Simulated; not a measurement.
# VYb, PBE +U: a self-consistent calculation at fixed positions

Program: an electronic-structure code (development build), plane waves with its own PAW datasets. The cell is a known structure type with other elements put in, at an estimated volume. It was generated, and needn't be a real material.

## Input

Lengths are in Å, energies in eV and positions fractional. Keys for the starting density, mixing and convergence are left out.

```yaml
crystal:
  lattice:
    - [3.29588074, 0.0, 0.0]
    - [0.0, 3.29588074, 0.0]
    - [0.0, 0.0, 3.29588074]
  atoms:
    - { symbol: V, position: [0.5, 0.5, 0.5] }
    - { symbol: Yb, position: [0.0, 0.0, 0.0] }
kpoints:
  mp_grid: { grid: [6, 6, 6], shift: [0.0, 0.0, 0.0] }
magnetization:
  spin_polarized: true
scf:
  occupations: { method: fermi_dirac }
hamiltonian:
  pseudopotentials: { kind: paw }
  xc: pbe
  hubbard:
    projectors: all-electron-ortho-atomic
    sites:
      - { species: V, l: d, u_eff: 6.74 }
      - { species: Yb, l: f, u_eff: 4.24 }
basis:
  ecutwfc: 420
```

## Result

- Free energy: -16701.0726 eV per cell, -8350.5363 eV per atom (its zero depends on the PAW datasets)
- Energy extrapolated to zero smearing: -16701.0437 eV per cell
- Valence electrons: 37
- k-points at the start of the run: 112 (the crystal's symmetry wasn't imposed)
- Spin: collinear
- Total spin moment of the cell: about 4.3 μB

Electrons near each atom are the smooth valence density's integral over a sphere (radii in Å: V 1.40, Yb 1.40). The spheres may overlap, only waves up to 11 Å⁻¹ are summed, and the values aren't ionic charges. The spin moments are the program's own, from other spheres that don't overlap.

| Atom | Electrons | Spin moment, μB |
|---|---|---|
| V 1 | 12.24 | 3.13 |
| Yb 2 | 22.52 | 0.28 |

Long-wave Fourier components of the smooth valence density, as its integral over the cell times exp(-iG·r), in electrons:

| h k l | d, Å | Re | Im |
|---|---|---|---|
| 0 0 1 | 3.296 | 8.46 | 0.00 |
| 0 1 0 | 3.296 | 8.46 | 0.00 |
| 1 0 0 | 3.296 | 8.46 | 0.00 |
| 0 1 1 | 2.330 | 20.6 | 0.00 |
| 0 1 -1 | 2.330 | 20.6 | 0.00 |
| 1 0 1 | 2.330 | 20.6 | 0.00 |
| 1 0 -1 | 2.330 | 20.6 | 0.00 |
| 1 1 0 | 2.330 | 20.6 | 0.00 |
| 1 -1 0 | 2.330 | 20.6 | 0.00 |
| 1 1 1 | 1.903 | 5.85 | 0.00 |
| 1 1 -1 | 1.903 | 5.85 | 0.00 |
| 1 -1 1 | 1.903 | 5.85 | 0.00 |
| 1 -1 -1 | 1.903 | 5.85 | 0.00 |
| 0 0 2 | 1.648 | 13.7 | 0.00 |

This state isn't known to be the ground state.
